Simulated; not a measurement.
# Li4Bi4O8, a composed functional: a self-consistent calculation at fixed positions

Program: an electronic-structure code (development build), plane waves with its own PAW datasets. The cell is a known structure type with other elements put in, at an estimated volume. It was generated, and needn't be a real material.

## Input

Lengths are in Å, energies in eV and positions fractional. Keys for the starting density, mixing and convergence are left out.

```yaml
crystal:
  lattice:
    - [5.788423, 0.0, 0.0]
    - [0.0, 5.788423, 0.0]
    - [0.0, 0.0, 7.069306]
  atoms:
    - { symbol: Li, position: [0.8161, 0.8161, 0.0] }
    - { symbol: Li, position: [0.6839, 0.3161, 0.25] }
    - { symbol: Li, position: [0.1839, 0.1839, 0.5] }
    - { symbol: Li, position: [0.3161, 0.6839, 0.75] }
    - { symbol: Bi, position: [0.1748, 0.1748, 0.0] }
    - { symbol: Bi, position: [0.3252, 0.6748, 0.25] }
    - { symbol: Bi, position: [0.8252, 0.8252, 0.5] }
    - { symbol: Bi, position: [0.6748, 0.3252, 0.75] }
    - { symbol: O, position: [0.3403, 0.287, 0.7762] }
    - { symbol: O, position: [0.213, 0.8403, 0.0262] }
    - { symbol: O, position: [0.6597, 0.713, 0.2762] }
    - { symbol: O, position: [0.787, 0.1597, 0.5262] }
    - { symbol: O, position: [0.8403, 0.213, 0.9738] }
    - { symbol: O, position: [0.713, 0.6597, 0.7238] }
    - { symbol: O, position: [0.1597, 0.787, 0.4738] }
    - { symbol: O, position: [0.287, 0.3403, 0.2238] }
kpoints:
  mp_grid: { grid: [3, 3, 3], shift: [0.0, 0.0, 0.0] }
magnetization:
  spin_polarized: false
scf:
  occupations: { method: fermi_dirac }
  lower_state_search: "off"
hamiltonian:
  pseudopotentials: { kind: paw }
  xc: { exchange: { pbe: 0.51, b88: 0.49 }, correlation: lyp }
basis:
  ecutwfc: 420
```

## Result

- Free energy: -54968.1679 eV per cell, -3435.5105 eV per atom (its zero depends on the PAW datasets)
- Energy extrapolated to zero smearing: -54968.1612 eV per cell
- Valence electrons: 120
- k-points at the start of the run: 6
- Spin: not polarised

Electrons near each atom are the smooth valence density's integral over a sphere (radii in Å: Li 1.40, Bi 1.40, O 0.95). The spheres may overlap, only waves up to 11 Å⁻¹ are summed, and the values aren't ionic charges.

| Atom | Electrons |
|---|---|
| Li 1 | 2.67 |
| Li 2 | 2.67 |
| Li 3 | 2.67 |
| Li 4 | 2.67 |
| Bi 5 | 13.70 |
| Bi 6 | 13.70 |
| Bi 7 | 13.70 |
| Bi 8 | 13.70 |
| O 9 | 5.86 |
| O 10 | 5.86 |
| O 11 | 5.86 |
| O 12 | 5.86 |
| O 13 | 5.86 |
| O 14 | 5.86 |
| O 15 | 5.86 |
| O 16 | 5.86 |

Long-wave Fourier components of the smooth valence density, as the integral over the cell of the density times exp(-iG·r), in electrons:

| h k l | d, Å | Re | Im |
|---|---|---|---|
| 0 1 1 | 4.479 | 19.7 | -19.7 |
| 0 1 -1 | 4.479 | -19.7 | -19.7 |
| 1 0 1 | 4.479 | -19.7 | -19.7 |
| 1 0 -1 | 4.479 | 19.7 | -19.7 |
| 1 1 0 | 4.093 | 15.1 | 0.00 |
| 1 -1 0 | 4.093 | 15.1 | 0.00 |
| 1 1 1 | 3.542 | 0.00 | -16.1 |
| 1 1 -1 | 3.542 | 0.00 | -16.1 |
| 1 -1 1 | 3.542 | 16.1 | 0.00 |
| 1 -1 -1 | 3.542 | -16.1 | 0.00 |
| 0 1 2 | 3.017 | 30.8 | 0.00 |
| 0 1 -2 | 3.017 | 30.8 | 0.00 |
| 1 0 2 | 3.017 | 30.8 | 0.00 |
| 1 0 -2 | 3.017 | 30.8 | 0.00 |

This state isn't known to be the ground state.
